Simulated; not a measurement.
# Na11, r2SCAN: a self-consistent calculation at fixed positions

Program: an electronic-structure code (development build), plane waves with its own PAW datasets. The system is an isolated atom, molecule or cluster in a periodic box.

## Input

Lengths are in Å, energies in eV and positions fractional. Keys for the starting density, mixing and convergence are left out.

```yaml
crystal:
  lattice:
    - [18.514656, 0.0, 0.0]
    - [0.0, 13.985269, 0.0]
    - [0.0, 0.0, 19.897893]
  atoms:
    - { symbol: Na, position: [0.504948117, 0.438877575, 0.542461106] }
    - { symbol: Na, position: [0.471504648, 0.420794094, 0.410601725] }
    - { symbol: Na, position: [0.536787457, 0.46469245, 0.67039794] }
    - { symbol: Na, position: [0.616907695, 0.482079319, 0.440993475] }
    - { symbol: Na, position: [0.650102488, 0.501616325, 0.576906844] }
    - { symbol: Na, position: [0.382372829, 0.55384042, 0.55783351] }
    - { symbol: Na, position: [0.417837064, 0.579205906, 0.687861352] }
    - { symbol: Na, position: [0.682148097, 0.52745802, 0.704244121] }
    - { symbol: Na, position: [0.584399456, 0.454347291, 0.3107862] }
    - { symbol: Na, position: [0.345884027, 0.530212209, 0.425539733] }
    - { symbol: Na, position: [0.317851903, 0.509890043, 0.295755879] }
kpoints:
  mp_grid: { grid: [1, 1, 1], shift: [0.0, 0.0, 0.0] }
magnetization:
  spin_polarized: true
scf:
  occupations: { method: fermi_dirac, width: 0.0839 }
hamiltonian:
  pseudopotentials: { kind: paw }
  xc: r2scan
basis:
  ecutwfc: 500
```

## Result

- Free energy: -16365.4324 eV per cell, -1487.7666 eV per atom (its zero depends on the PAW datasets)
- Energy extrapolated to zero smearing: -16365.4102 eV per cell
- Valence electrons: 99
- k-points at the start of the run: 1
- Spin: collinear
- Total spin moment of the cell: about -1.0 μB

Electrons near each atom are the smooth valence density's integral over a sphere (radii in Å: Na 1.40). The spheres may overlap, only waves up to 11 Å⁻¹ are summed, and the values aren't ionic charges. The spin moments are the program's own, from other spheres that don't overlap.

| Atom | Electrons | Spin moment, μB |
|---|---|---|
| Na 1 | 8.37 | -0.02 |
| Na 2 | 8.30 | -0.01 |
| Na 3 | 8.33 | -0.02 |
| Na 4 | 8.32 | -0.02 |
| Na 5 | 8.34 | -0.02 |
| Na 6 | 8.30 | -0.01 |
| Na 7 | 8.27 | 0.02 |
| Na 8 | 8.24 | -0.03 |
| Na 9 | 8.26 | 0.01 |
| Na 10 | 8.31 | -0.01 |
| Na 11 | 8.21 | 0.04 |

Long-wave Fourier components of the smooth valence density, as its integral over the cell times exp(-iG·r), in electrons:

| h k l | d, Å | Re | Im |
|---|---|---|---|
| 0 0 1 | 19.898 | -64.8 | 5.46 |
| 1 0 0 | 18.515 | -72.6 | 0.68 |
| 0 1 0 | 13.985 | -92.5 | -2.06 |
| 1 0 1 | 13.555 | 36.9 | -5.09 |
| 1 0 -1 | 13.555 | 61.1 | 5.66 |
| 0 1 1 | 11.442 | 53.1 | -1.71 |
| 0 1 -1 | 11.442 | 67.7 | 7.74 |
| 1 1 0 | 11.159 | 73.3 | 3.06 |
| 1 -1 0 | 11.159 | 61.2 | -5.92 |
| 0 0 2 | 9.949 | 2.77 | -4.00 |
| 1 1 1 | 9.733 | -31.4 | 0.28 |
| 1 1 -1 | 9.733 | -67.8 | -8.51 |
| 1 -1 1 | 9.733 | -34.8 | 9.92 |
| 1 -1 -1 | 9.733 | -47.6 | -0.46 |

This state isn't known to be the ground state.
